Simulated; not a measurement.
# Ca2ISn, a composed functional: a self-consistent calculation at fixed positions

Program: an electronic-structure code (development build), plane waves with its own PAW datasets. The cell is a known structure type with other elements put in, at an estimated volume. It was generated, and needn't be a real material.

## Input

Lengths are in Å, energies in eV and positions fractional. Keys for the starting density, mixing and convergence are left out.

```yaml
crystal:
  lattice:
    - [4.361089, 0.0, 0.0]
    - [-2.180545, 3.776814, 0.0]
    - [-2.180545, 1.258938, 7.484347]
  atoms:
    - { symbol: Ca, position: [0.2297, 0.7703, 0.6891] }
    - { symbol: Ca, position: [0.7703, 0.2297, 0.3109] }
    - { symbol: I, position: [0.0, 0.0, 0.0] }
    - { symbol: Sn, position: [0.5, 0.5, 0.5] }
kpoints:
  mp_grid: { grid: [5, 5, 3], shift: [0.5, 0.5, 0.0] }
magnetization:
  spin_polarized: false
scf:
  occupations: { method: fermi_dirac }
  lower_state_search: "off"
hamiltonian:
  pseudopotentials: { kind: paw }
  xc:
    exchange: { pbe: { weight: 1.0, kappa: 0.729, mu: 0.2456 } }
    correlation: pbe
basis:
  ecutwfc: 420
```

## Result

- Free energy: -17226.0126 eV per cell, -4306.5032 eV per atom (its zero depends on the PAW datasets)
- Energy extrapolated to zero smearing: -17225.9534 eV per cell
- Valence electrons: 51
- k-points at the start of the run: 24
- Spin: not polarised

Electrons near each atom are the smooth valence density's integral over a sphere (radii in Å: Ca 1.40, I 1.40, Sn 1.40). The spheres may overlap, only waves up to 11 Å⁻¹ are summed, and the values aren't ionic charges.

| Atom | Electrons |
|---|---|
| Ca 1 | 8.53 |
| Ca 2 | 8.53 |
| I 3 | 15.13 |
| Sn 4 | 12.57 |

Long-wave Fourier components of the smooth valence density, as its integral over the cell times exp(-iG·r), in electrons:

| h k l | d, Å | Re | Im |
|---|---|---|---|
| 0 0 1 | 7.484 | -3.92 | 0.00 |
| 0 0 2 | 3.742 | 12.3 | 0.00 |
| 1 0 0 | 3.724 | 3.87 | 0.00 |
| 1 -1 -1 | 3.724 | 3.87 | 0.00 |
| 0 1 0 | 3.724 | 3.87 | 0.00 |
| 1 0 -1 | 3.580 | 8.74 | 0.00 |
| 1 -1 0 | 3.580 | 8.74 | 0.00 |
| 0 1 1 | 3.580 | 8.74 | 0.00 |
| 1 0 1 | 3.134 | 29.0 | 0.00 |
| 1 -1 -2 | 3.134 | 29.0 | 0.00 |
| 0 1 -1 | 3.134 | 29.0 | 0.00 |
| 0 1 2 | 2.890 | 8.46 | 0.00 |
| 1 0 -2 | 2.890 | 8.46 | 0.00 |
| 1 -1 1 | 2.890 | 8.45 | 0.00 |

This state isn't known to be the ground state.
